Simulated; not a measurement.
# Ho2As2, PBE: a self-consistent calculation at fixed positions

Program: an electronic-structure code (development build), plane waves with its own PAW datasets. The cell is strained, with displaced atoms. It was generated, and needn't be a real material.

## Input

Lengths are in Å, energies in eV and positions fractional. Keys for the starting density, mixing and convergence are left out.

```yaml
crystal:
  lattice:
    - [-2.829217, 0.004375, 2.749433]
    - [2.924843, -0.05321, 2.845059]
    - [-0.057586, 6.004285, -0.048835]
  atoms:
    - { symbol: Ho, position: [0.986656, 0.007051, 0.018842] }
    - { symbol: Ho, position: [0.524982, 0.487116, 0.555788] }
    - { symbol: As, position: [0.015808, 0.986793, 0.513004] }
    - { symbol: As, position: [0.588195, 0.499356, 0.003996] }
kpoints:
  mp_grid: { grid: [5, 5, 3], shift: [0.5, 0.5, 0.0] }
magnetization:
  spin_polarized: false
scf:
  occupations: { method: fermi_dirac }
  lower_state_search: "off"
hamiltonian:
  pseudopotentials: { kind: paw }
  xc: pbe
basis:
  ecutwfc: 420
```

## Result

- Free energy: -32350.6159 eV per cell, -8087.6540 eV per atom (its zero depends on the PAW datasets)
- Energy extrapolated to zero smearing: -32349.9637 eV per cell
- Valence electrons: 72
- k-points at the start of the run: 38
- Spin: not polarised

Electrons near each atom are the smooth valence density's integral over a sphere (radii in Å: Ho 1.40, As 1.40). The spheres may overlap, only waves up to 11 Å⁻¹ are summed, and the values aren't ionic charges.

| Atom | Electrons |
|---|---|
| Ho 1 | 19.05 |
| Ho 2 | 18.98 |
| As 3 | 14.19 |
| As 4 | 14.32 |

Long-wave Fourier components of the smooth valence density, as its integral over the cell times exp(-iG·r), in electrons:

| h k l | d, Å | Re | Im |
|---|---|---|---|
| 0 0 1 | 6.003 | 1.04 | 4.92 |
| 0 1 0 | 4.078 | -0.01 | -1.07 |
| 1 0 0 | 3.943 | 1.85 | 8.91 |
| 0 1 -1 | 3.414 | 6.21 | 5.13 |
| 0 1 1 | 3.334 | 6.64 | -6.01 |
| 1 0 1 | 3.298 | 7.41 | 0.34 |
| 1 0 -1 | 3.293 | 8.23 | 11.3 |
| 0 0 2 | 3.001 | 43.7 | -14.1 |
| 1 -1 0 | 2.875 | 43.7 | -8.42 |
| 1 1 0 | 2.796 | 43.4 | -5.68 |
| 1 -1 1 | 2.613 | 0.87 | 4.28 |
| 1 -1 -1 | 2.574 | -1.50 | -2.14 |
| 1 1 -1 | 2.550 | -0.88 | -6.47 |
| 1 1 1 | 2.519 | -0.34 | 0.04 |

This state isn't known to be the ground state.
